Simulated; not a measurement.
# La2As2O8, r2SCAN with spin-orbit coupling: a self-consistent calculation at fixed positions

Program: an electronic-structure code (development build), plane waves with its own PAW datasets. The cell is a known structure type with other elements put in, at an estimated volume. It was generated, and needn't be a real material.

## Input

Lengths are in Å, energies in eV and positions fractional. Keys for the starting density, mixing and convergence are left out.

```yaml
crystal:
  lattice:
    - [-3.588095, 3.588095, 3.21334]
    - [3.588095, -3.588095, 3.21334]
    - [3.588095, 3.588095, -3.21334]
  atoms:
    - { symbol: La, position: [0.875, 0.125, 0.75] }
    - { symbol: La, position: [0.125, 0.875, 0.25] }
    - { symbol: As, position: [0.625, 0.375, 0.25] }
    - { symbol: As, position: [0.375, 0.625, 0.75] }
    - { symbol: O, position: [0.6319, 0.199, 0.4329] }
    - { symbol: O, position: [0.199, 0.2661, 0.5671] }
    - { symbol: O, position: [0.2661, 0.199, 0.0671] }
    - { symbol: O, position: [0.199, 0.6319, 0.9329] }
    - { symbol: O, position: [0.3681, 0.801, 0.5671] }
    - { symbol: O, position: [0.801, 0.3681, 0.0671] }
    - { symbol: O, position: [0.7339, 0.801, 0.9329] }
    - { symbol: O, position: [0.801, 0.7339, 0.4329] }
kpoints:
  mp_grid: { grid: [4, 4, 4], shift: [0.0, 0.0, 0.0] }
magnetization:
  noncollinear: true
  spin_orbit: true
scf:
  occupations: { method: fermi_dirac }
hamiltonian:
  pseudopotentials: { kind: paw_fr }
  xc: r2scan
basis:
  ecutwfc: 500
```

## Result

- Free energy: -26781.9662 eV per cell, -2231.8305 eV per atom (its zero depends on the PAW datasets)
- Energy extrapolated to zero smearing: -26781.9662 eV per cell
- Valence electrons: 100
- k-points at the start of the run: 13
- Spin: spinor wavefunctions, with every site's spin moment under 0.01 μB

Electrons near each atom are the smooth valence density's integral over a sphere (radii in Å: La 1.40, As 1.40, O 0.95). The spheres may overlap, only waves up to 11 Å⁻¹ are summed, and the values aren't ionic charges.

| Atom | Electrons |
|---|---|
| La 1 | 8.34 |
| La 2 | 8.34 |
| As 3 | 16.22 |
| As 4 | 16.22 |
| O 5 | 5.81 |
| O 6 | 5.81 |
| O 7 | 5.81 |
| O 8 | 5.81 |
| O 9 | 5.81 |
| O 10 | 5.81 |
| O 11 | 5.81 |
| O 12 | 5.81 |

Long-wave Fourier components of the smooth valence density, as its integral over the cell times exp(-iG·r), in electrons:

| h k l | d, Å | Re | Im |
|---|---|---|---|
| 1 0 -1 | 4.787 | -8.89 | 0.00 |
| 0 1 0 | 4.787 | -8.89 | 0.00 |
| 0 1 -1 | 4.787 | 8.89 | 0.00 |
| 1 0 0 | 4.787 | -8.89 | 0.00 |
| 1 -1 -1 | 3.588 | 38.6 | 0.00 |
| 1 -1 1 | 3.588 | -38.6 | 0.00 |
| 0 1 1 | 2.871 | -18.6 | 0.00 |
| 0 1 -2 | 2.871 | 18.6 | 0.00 |
| 1 0 1 | 2.871 | 18.6 | 0.00 |
| 1 0 -2 | 2.871 | 18.6 | 0.00 |
| 1 -2 0 | 2.871 | 18.6 | 0.00 |
| 1 -2 1 | 2.871 | 18.6 | 0.00 |
| 2 -1 0 | 2.871 | 18.6 | 0.00 |
| 2 -1 -1 | 2.871 | -18.6 | 0.00 |

This state isn't known to be the ground state.
